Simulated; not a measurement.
# Ce3GaBr3, PBE: a self-consistent calculation at fixed positions

Program: an electronic-structure code (development build), plane waves with its own PAW datasets. The cell is disordered. It was generated, and needn't be a real material.

## Input

Lengths are in Å, energies in eV and positions fractional. Keys for the starting density, mixing and convergence are left out.

```yaml
crystal:
  lattice:
    - [6.522278, 1.242452, 0.733556]
    - [-0.178488, 6.690414, 0.776058]
    - [-0.427882, -0.145819, 5.461881]
  atoms:
    - { symbol: Ce, position: [0.864432, 0.632956, 0.112757] }
    - { symbol: Ce, position: [0.092827, 0.900867, 0.579006] }
    - { symbol: Ce, position: [0.671987, 0.166046, 0.145191] }
    - { symbol: Ga, position: [0.429227, 0.177709, 0.652957] }
    - { symbol: Br, position: [0.584392, 0.734933, 0.605865] }
    - { symbol: Br, position: [0.339784, 0.691856, 0.117679] }
    - { symbol: Br, position: [0.95375, 0.379586, 0.637717] }
kpoints:
  mp_grid: { grid: [3, 3, 4], shift: [0.0, 0.0, 0.5] }
magnetization:
  spin_polarized: false
scf:
  occupations: { method: fermi_dirac }
  lower_state_search: "off"
hamiltonian:
  pseudopotentials: { kind: paw }
  xc: pbe
basis:
  ecutwfc: 420
```

## Result

- Free energy: -31862.2544 eV per cell, -4551.7506 eV per atom (its zero depends on the PAW datasets)
- Energy extrapolated to zero smearing: -31861.7259 eV per cell
- Valence electrons: 70
- k-points at the start of the run: 18
- Spin: not polarised

Electrons near each atom are the smooth valence density's integral over a sphere (radii in Å: Ce 1.40, Ga 1.40, Br 1.40). The spheres may overlap, only waves up to 11 Å⁻¹ are summed, and the values aren't ionic charges.

| Atom | Electrons |
|---|---|
| Ce 1 | 9.33 |
| Ce 2 | 9.27 |
| Ce 3 | 9.30 |
| Ga 4 | 11.76 |
| Br 5 | 6.05 |
| Br 6 | 6.05 |
| Br 7 | 6.06 |

Long-wave Fourier components of the smooth valence density, as its integral over the cell times exp(-iG·r), in electrons:

| h k l | d, Å | Re | Im |
|---|---|---|---|
| 0 1 0 | 6.613 | 4.61 | 0.94 |
| 1 0 0 | 6.580 | -3.60 | 4.91 |
| 0 0 1 | 5.458 | -5.97 | 4.76 |
| 1 1 0 | 5.119 | -4.15 | 4.09 |
| 0 1 1 | 4.401 | -1.08 | 8.98 |
| 1 -1 0 | 4.313 | -7.83 | -15.0 |
| 1 0 1 | 4.228 | 9.42 | 5.38 |
| 1 0 -1 | 4.174 | -8.50 | 11.4 |
| 0 1 -1 | 4.040 | -14.3 | -1.32 |
| 1 1 1 | 3.887 | 5.30 | -3.26 |
| 1 1 -1 | 3.597 | -1.03 | 10.7 |
| 1 -1 -1 | 3.466 | -11.7 | -0.24 |
| 1 -1 1 | 3.307 | 0.43 | 9.63 |
| 0 2 0 | 3.306 | -12.9 | -11.8 |

This state isn't known to be the ground state.
